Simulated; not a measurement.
# Te2Th2, PBEsol: a self-consistent calculation at fixed positions

Program: an electronic-structure code (development build), plane waves with its own PAW datasets. The cell is a known structure type with other elements put in, at an estimated volume. It was generated, and needn't be a real material.

## Input

Lengths are in Å, energies in eV and positions fractional. Keys for the starting density, mixing and convergence are left out.

```yaml
crystal:
  lattice:
    - [4.289329, 0.0, 0.0]
    - [-2.144665, 3.714669, 0.0]
    - [0.0, 0.0, 7.14851]
  atoms:
    - { symbol: Te, position: [0.3333, 0.6667, 0.25] }
    - { symbol: Te, position: [0.6666, 0.3333, 0.75] }
    - { symbol: Th, position: [0.0, 0.0, 0.0] }
    - { symbol: Th, position: [0.0, 0.0, 0.5] }
kpoints:
  mp_grid: { grid: [5, 5, 3], shift: [0.0, 0.0, 0.5] }
magnetization:
  spin_polarized: false
scf:
  occupations: { method: fermi_dirac }
  lower_state_search: "off"
hamiltonian:
  pseudopotentials: { kind: paw }
  xc: pbesol
basis:
  ecutwfc: 420
```

## Result

- Free energy: -39918.6850 eV per cell, -9979.6712 eV per atom (its zero depends on the PAW datasets)
- Energy extrapolated to zero smearing: -39918.6164 eV per cell
- Valence electrons: 56
- k-points at the start of the run: 18
- Spin: not polarised

Electrons near each atom are the smooth valence density's integral over a sphere (radii in Å: Te 1.40, Th 1.40). The spheres may overlap, only waves up to 11 Å⁻¹ are summed, and the values aren't ionic charges.

| Atom | Electrons |
|---|---|
| Te 1 | 14.43 |
| Te 2 | 14.43 |
| Th 3 | 8.70 |
| Th 4 | 8.70 |

Long-wave Fourier components of the smooth valence density, as the integral over the cell of the density times exp(-iG·r), in electrons:

| h k l | d, Å | Re | Im |
|---|---|---|---|
| 0 1 0 | 3.715 | 0.06 | 0.00 |
| 1 0 0 | 3.715 | 0.06 | 0.00 |
| 1 -1 0 | 3.715 | 0.06 | 0.00 |
| 0 0 2 | 3.574 | -11.3 | 0.00 |
| 0 1 1 | 3.296 | 17.6 | 0.00 |
| 0 1 -1 | 3.296 | -17.6 | 0.00 |
| 1 0 1 | 3.296 | -17.6 | -0.01 |
| 1 0 -1 | 3.296 | 17.6 | 0.01 |
| 1 -1 1 | 3.296 | 17.6 | 0.01 |
| 1 -1 -1 | 3.296 | -17.6 | -0.01 |
| 0 1 2 | 2.576 | 13.3 | 0.00 |
| 0 1 -2 | 2.576 | 13.3 | 0.00 |
| 1 -1 2 | 2.576 | 13.3 | 0.00 |
| 1 -1 -2 | 2.576 | 13.3 | 0.00 |

This state isn't known to be the ground state.
